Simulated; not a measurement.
# LaPd3, PBE with spin-orbit coupling: a self-consistent calculation at fixed positions

Program: an electronic-structure code (development build), plane waves with its own PAW datasets. The cell is a known structure type with other elements put in, at an estimated volume. It was generated, and needn't be a real material.

## Input

Lengths are in Å, energies in eV and positions fractional. Keys for the starting density, mixing and convergence are left out.

```yaml
crystal:
  lattice:
    - [4.137304, 0.0, 0.0]
    - [0.0, 4.137304, 0.0]
    - [0.0, 0.0, 4.137304]
  atoms:
    - { symbol: La, position: [0.0, 0.0, 0.0] }
    - { symbol: Pd, position: [0.0, 0.5, 0.5] }
    - { symbol: Pd, position: [0.5, 0.0, 0.5] }
    - { symbol: Pd, position: [0.5, 0.5, 0.0] }
kpoints:
  mp_grid: { grid: [4, 4, 4], shift: [0.0, 0.0, 0.0] }
magnetization:
  noncollinear: true
  spin_orbit: true
scf:
  occupations: { method: fermi_dirac, width: 0.1467 }
hamiltonian:
  pseudopotentials: { kind: paw_fr }
  xc: pbe
basis:
  ecutwfc: 420
```

## Result

- Free energy: -27183.2071 eV per cell, -6795.8018 eV per atom (its zero depends on the PAW datasets)
- Energy extrapolated to zero smearing: -27183.1642 eV per cell
- Valence electrons: 65
- k-points at the start of the run: 10
- Spin: spinor wavefunctions, with every site's spin moment under 0.01 μB

Electrons near each atom are the smooth valence density's integral over a sphere (radii in Å: La 1.40, Pd 1.40). The spheres may overlap, only waves up to 11 Å⁻¹ are summed, and the values aren't ionic charges.

| Atom | Electrons |
|---|---|
| La 1 | 8.46 |
| Pd 2 | 17.36 |
| Pd 3 | 17.36 |
| Pd 4 | 17.36 |

Long-wave Fourier components of the smooth valence density, as its integral over the cell times exp(-iG·r), in electrons:

| h k l | d, Å | Re | Im |
|---|---|---|---|
| 0 0 1 | 4.137 | -7.98 | 0.00 |
| 0 1 0 | 4.137 | -7.98 | 0.00 |
| 1 0 0 | 4.137 | -7.98 | 0.00 |
| 0 1 1 | 2.925 | -7.57 | 0.00 |
| 0 1 -1 | 2.925 | -7.57 | 0.00 |
| 1 0 1 | 2.925 | -7.57 | 0.00 |
| 1 0 -1 | 2.925 | -7.57 | 0.00 |
| 1 1 0 | 2.925 | -7.57 | 0.00 |
| 1 -1 0 | 2.925 | -7.57 | 0.00 |
| 1 1 1 | 2.389 | 30.5 | 0.00 |
| 1 1 -1 | 2.389 | 30.5 | 0.00 |
| 1 -1 1 | 2.389 | 30.5 | 0.00 |
| 1 -1 -1 | 2.389 | 30.5 | 0.00 |
| 0 0 2 | 2.069 | 24.9 | 0.00 |

This state isn't known to be the ground state.
